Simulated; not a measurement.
# B8Tm4, r2SCAN: a self-consistent calculation at fixed positions

Program: an electronic-structure code (development build), plane waves with its own PAW datasets. The cell is strained, with displaced atoms. It was generated, and needn't be a real material.

## Input

Lengths are in Å, energies in eV and positions fractional. Keys for the starting density, mixing and convergence are left out.

```yaml
crystal:
  lattice:
    - [3.279379, 5.716164, 0.010562]
    - [-3.287785, 5.721017, 0.002601]
    - [0.004579, 0.004371, 3.769768]
  atoms:
    - { symbol: B, position: [0.175762, 0.164469, 0.5] }
    - { symbol: B, position: [0.162131, 0.670479, 0.511314] }
    - { symbol: B, position: [0.664867, 0.173914, 0.487626] }
    - { symbol: B, position: [0.655982, 0.672255, 0.47812] }
    - { symbol: B, position: [0.319297, 0.333568, 0.51952] }
    - { symbol: B, position: [0.340178, 0.83072, 0.477046] }
    - { symbol: B, position: [0.826626, 0.332699, 0.54589] }
    - { symbol: B, position: [0.840917, 0.849777, 0.539833] }
    - { symbol: Tm, position: [0.007898, 0.982328, 0.003468] }
    - { symbol: Tm, position: [0.984781, 0.509123, 0.000272] }
    - { symbol: Tm, position: [0.509952, 0.999126, 0.992784] }
    - { symbol: Tm, position: [0.508991, 0.512089, 0.01412] }
kpoints:
  mp_grid: { grid: [3, 3, 5], shift: [0.0, 0.0, 0.5] }
magnetization:
  spin_polarized: false
scf:
  occupations: { method: fermi_dirac }
  lower_state_search: standard
hamiltonian:
  pseudopotentials: { kind: paw }
  xc: r2scan
basis:
  ecutwfc: 500
```

## Result

- Free energy: -52945.5055 eV per cell, -4412.1255 eV per atom (its zero depends on the PAW datasets)
- Energy extrapolated to zero smearing: -52944.9317 eV per cell
- Valence electrons: 116
- k-points at the start of the run: 23
- Spin: not polarised

Electrons near each atom are the smooth valence density's integral over a sphere (radii in Å: B 1.15, Tm 1.40). The spheres may overlap, only waves up to 11 Å⁻¹ are summed, and the values aren't ionic charges.

| Atom | Electrons |
|---|---|
| B 1 | 2.94 |
| B 2 | 2.95 |
| B 3 | 2.95 |
| B 4 | 2.94 |
| B 5 | 2.94 |
| B 6 | 3.00 |
| B 7 | 2.92 |
| B 8 | 2.99 |
| Tm 9 | 21.13 |
| Tm 10 | 21.09 |
| Tm 11 | 21.10 |
| Tm 12 | 21.13 |

Long-wave Fourier components of the smooth valence density, as its integral over the cell times exp(-iG·r), in electrons:

| h k l | d, Å | Re | Im |
|---|---|---|---|
| 1 1 0 | 5.719 | 0.07 | -1.01 |
| 0 1 0 | 5.699 | 0.21 | 4.99 |
| 1 0 0 | 5.691 | -0.16 | 3.18 |
| 0 0 1 | 3.770 | 55.9 | -0.47 |
| 1 2 0 | 3.299 | 0.17 | 7.26 |
| 2 1 0 | 3.295 | 0.33 | 0.47 |
| 1 -1 0 | 3.284 | 0.01 | -3.58 |
| 1 1 1 | 3.151 | -1.09 | -3.42 |
| 1 0 1 | 3.148 | -0.20 | 3.93 |
| 0 1 -1 | 3.146 | -0.74 | 2.44 |
| 1 1 -1 | 3.144 | 0.43 | 1.63 |
| 0 1 1 | 3.143 | 0.42 | 5.73 |
| 1 0 -1 | 3.138 | 0.52 | 1.86 |
| 2 2 0 | 2.859 | 55.1 | -2.53 |

This state isn't known to be the ground state.
